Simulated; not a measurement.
# CrSmO3PrSi2Au2, BLYP: a self-consistent calculation at fixed positions

Program: an electronic-structure code (development build), plane waves with its own PAW datasets. The cell is a stack of two films. It was generated, and needn't be a real material.

## Input

Lengths are in Å, energies in eV and positions fractional. Keys for the starting density, mixing and convergence are left out.

```yaml
crystal:
  lattice:
    - [4.08925, 0.012089, -0.007016]
    - [-0.012089, -4.083892, -0.016278]
    - [-0.016521, 0.038332, 9.727765]
  atoms:
    - { symbol: Cr, position: [0.055538, 0.080128, 0.092089] }
    - { symbol: Sm, position: [0.553592, 0.579883, 0.275431] }
    - { symbol: O, position: [0.057567, 0.076976, 0.273173] }
    - { symbol: O, position: [0.063258, 0.572215, 0.087563] }
    - { symbol: O, position: [0.551576, 0.085103, 0.089762] }
    - { symbol: Pr, position: [0.77471, 0.484738, 0.601128] }
    - { symbol: Si, position: [0.265721, 0.981021, 0.733319] }
    - { symbol: Si, position: [0.256776, 0.97789, 0.473394] }
    - { symbol: Au, position: [0.253692, 0.484215, 0.904314] }
    - { symbol: Au, position: [0.757254, 0.975114, 0.893324] }
kpoints:
  mp_grid: { grid: [5, 5, 2], shift: [0.5, 0.0, 0.5] }
magnetization:
  spin_polarized: false
scf:
  occupations: { method: gaussian, width: 0.0147 }
  lower_state_search: "off"
hamiltonian:
  pseudopotentials: { kind: paw }
  xc: blyp
total_charge: -1
basis:
  ecutwfc: 420
```

## Result

- Free energy: -47924.0417 eV per cell, -4792.4042 eV per atom (its zero depends on the PAW datasets)
- Energy extrapolated to zero smearing: -47924.0398 eV per cell
- Valence electrons: 108
- k-points at the start of the run: 25
- Spin: not polarised

Electrons near each atom are the smooth valence density's integral over a sphere (radii in Å: Cr 1.40, Sm 1.40, O 0.95, Pr 1.40, Si 1.40, Au 1.40). The spheres may overlap, only waves up to 11 Å⁻¹ are summed, and the values aren't ionic charges.

| Atom | Electrons |
|---|---|
| Cr 1 | 14.57 |
| Sm 2 | 13.74 |
| O 3 | 5.71 |
| O 4 | 5.76 |
| O 5 | 5.71 |
| Pr 6 | 10.54 |
| Si 7 | 3.56 |
| Si 8 | 3.42 |
| Au 9 | 18.21 |
| Au 10 | 18.23 |

Long-wave Fourier components of the smooth valence density, as its integral over the cell times exp(-iG·r), in electrons:

| h k l | d, Å | Re | Im |
|---|---|---|---|
| 0 0 1 | 9.727 | 33.5 | -2.50 |
| 0 0 2 | 4.864 | 4.60 | 6.31 |
| 1 0 0 | 4.089 | 5.79 | 1.46 |
| 0 1 0 | 4.084 | 0.40 | -2.14 |
| 0 1 -1 | 3.776 | 12.3 | -1.74 |
| 1 0 -1 | 3.774 | 12.7 | -8.57 |
| 1 0 1 | 3.765 | 4.58 | -7.41 |
| 0 1 1 | 3.755 | 11.0 | -6.79 |
| 0 0 3 | 3.243 | -3.49 | 20.9 |
| 0 1 -2 | 3.140 | 10.1 | -1.38 |
| 1 0 -2 | 3.135 | 6.54 | 7.60 |
| 1 0 2 | 3.125 | 9.51 | -12.8 |
| 0 1 2 | 3.115 | -3.17 | -6.96 |
| 1 -1 0 | 2.898 | 15.1 | 17.6 |

This state isn't known to be the ground state.
